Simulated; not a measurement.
# TiS2Li, B3LYP: a self-consistent calculation at fixed positions

Program: an electronic-structure code (development build), plane waves with its own PAW datasets. The cell is strained, with displaced atoms. It was generated, and needn't be a real material.

## Input

Lengths are in Å, energies in eV and positions fractional. Keys for the starting density, mixing and convergence are left out.

```yaml
crystal:
  lattice:
    - [1.668289, 2.819145, -0.060086]
    - [-1.765782, 2.875432, -0.003081]
    - [-0.101979, -0.065241, 6.360195]
  atoms:
    - { symbol: Ti, position: [0.953328, 0.995175, 0.994063], spin: 1.0 }
    - { symbol: S, position: [0.359423, 0.354319, 0.236415] }
    - { symbol: S, position: [0.651324, 0.676372, 0.762852] }
    - { symbol: Li, position: [0.016772, 0.97874, 0.493323] }
kpoints:
  mp_grid: { grid: [6, 6, 3], shift: [0, 0, 0] }
magnetization:
  spin_polarized: true
scf:
  occupations: { method: fermi_dirac }
hamiltonian:
  pseudopotentials: { kind: paw }
  xc: b3lyp
basis:
  ecutwfc: 420
```

## Result

- Free energy: -4529.8090 eV per cell, -1132.4522 eV per atom (its zero depends on the PAW datasets)
- Energy extrapolated to zero smearing: -4529.8084 eV per cell
- Valence electrons: 27
- k-points at the start of the run: 56
- Spin: collinear
- Total spin moment of the cell: about -1.0 μB

Electrons near each atom are the smooth valence density's integral over a sphere (radii in Å: Ti 1.40, S 1.32, Li 1.40). The spheres may overlap, only waves up to 11 Å⁻¹ are summed, and the values aren't ionic charges. The spin moments are the program's own, from other spheres that don't overlap.

| Atom | Electrons | Spin moment, μB |
|---|---|---|
| Ti 1 | 11.10 | -0.69 |
| S 2 | 5.55 | -0.01 |
| S 3 | 5.59 | -0.01 |
| Li 4 | 2.83 | -0.01 |

Long-wave Fourier components of the smooth valence density, as its integral over the cell times exp(-iG·r), in electrons:

| h k l | d, Å | Re | Im |
|---|---|---|---|
| 0 0 1 | 6.356 | 8.73 | 0.27 |
| 0 0 2 | 3.178 | 3.55 | 0.71 |
| 0 1 0 | 2.984 | 6.21 | 0.75 |
| 1 0 0 | 2.895 | 5.50 | 1.97 |
| 1 1 0 | 2.846 | 6.72 | 2.52 |
| 0 1 1 | 2.719 | 0.89 | 0.53 |
| 0 1 -1 | 2.683 | 8.36 | -0.55 |
| 1 0 -1 | 2.675 | 7.87 | 1.83 |
| 1 1 -1 | 2.619 | 0.57 | 2.43 |
| 1 0 1 | 2.597 | 1.00 | 2.36 |
| 1 1 1 | 2.576 | 7.81 | 1.67 |
| 0 1 2 | 2.194 | 7.64 | 0.82 |
| 1 0 -2 | 2.183 | 8.54 | 0.75 |
| 0 1 -2 | 2.157 | 8.39 | -0.33 |

This state isn't known to be the ground state. A hybrid can settle in a wrong state on a partly filled d or f shell, so these values are doubtful.
